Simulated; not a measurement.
# Co2Ge2, LDA: a self-consistent calculation at fixed positions

Program: an electronic-structure code (development build), plane waves with its own PAW datasets. The cell is a known structure type with other elements put in, at an estimated volume. It was generated, and needn't be a real material.

## Input

Lengths are in Å, energies in eV and positions fractional. Keys for the starting density, mixing and convergence are left out.

```yaml
crystal:
  lattice:
    - [3.579838, 0.0, 0.0]
    - [-1.789919, 3.100233, 0.0]
    - [0.0, 0.0, 4.59567]
  atoms:
    - { symbol: Co, position: [0.3333, 0.6667, 0.25] }
    - { symbol: Co, position: [0.6666, 0.3333, 0.75] }
    - { symbol: Ge, position: [0.0, 0.0, 0.0] }
    - { symbol: Ge, position: [0.0, 0.0, 0.5] }
kpoints:
  mp_grid: { grid: [6, 6, 4], shift: [0.0, 0.0, 0.0] }
magnetization:
  spin_polarized: false
scf:
  occupations: { method: fermi_dirac }
  lower_state_search: "off"
hamiltonian:
  pseudopotentials: { kind: paw }
  xc: lda
basis:
  ecutwfc: 420
```

## Result

- Free energy: -18556.1004 eV per cell, -4639.0251 eV per atom (its zero depends on the PAW datasets)
- Energy extrapolated to zero smearing: -18556.0284 eV per cell
- Valence electrons: 62
- k-points at the start of the run: 39
- Spin: not polarised

Electrons near each atom are the smooth valence density's integral over a sphere (radii in Å: Co 1.39, Ge 1.40). The spheres may overlap, only waves up to 11 Å⁻¹ are summed, and the values aren't ionic charges.

| Atom | Electrons |
|---|---|
| Co 1 | 17.13 |
| Co 2 | 17.13 |
| Ge 3 | 13.80 |
| Ge 4 | 13.80 |

Long-wave Fourier components of the smooth valence density, as the integral over the cell of the density times exp(-iG·r), in electrons:

| h k l | d, Å | Re | Im |
|---|---|---|---|
| 0 1 0 | 3.100 | 6.85 | 0.00 |
| 1 0 0 | 3.100 | 6.85 | 0.00 |
| 1 -1 0 | 3.100 | 6.85 | 0.00 |
| 0 1 1 | 2.570 | 20.0 | 0.00 |
| 0 1 -1 | 2.570 | -20.0 | 0.00 |
| 1 0 1 | 2.570 | -20.0 | -0.01 |
| 1 0 -1 | 2.570 | 20.0 | 0.01 |
| 1 -1 1 | 2.570 | 20.0 | 0.01 |
| 1 -1 -1 | 2.570 | -20.0 | -0.01 |
| 0 0 2 | 2.298 | -5.18 | 0.00 |
| 0 1 2 | 1.846 | 22.5 | 0.00 |
| 0 1 -2 | 1.846 | 22.5 | 0.00 |
| 1 0 2 | 1.846 | 22.5 | 0.00 |
| 1 0 -2 | 1.846 | 22.5 | 0.00 |

This state isn't known to be the ground state. Spin polarisation was switched off, and a magnetic state may lie much lower.
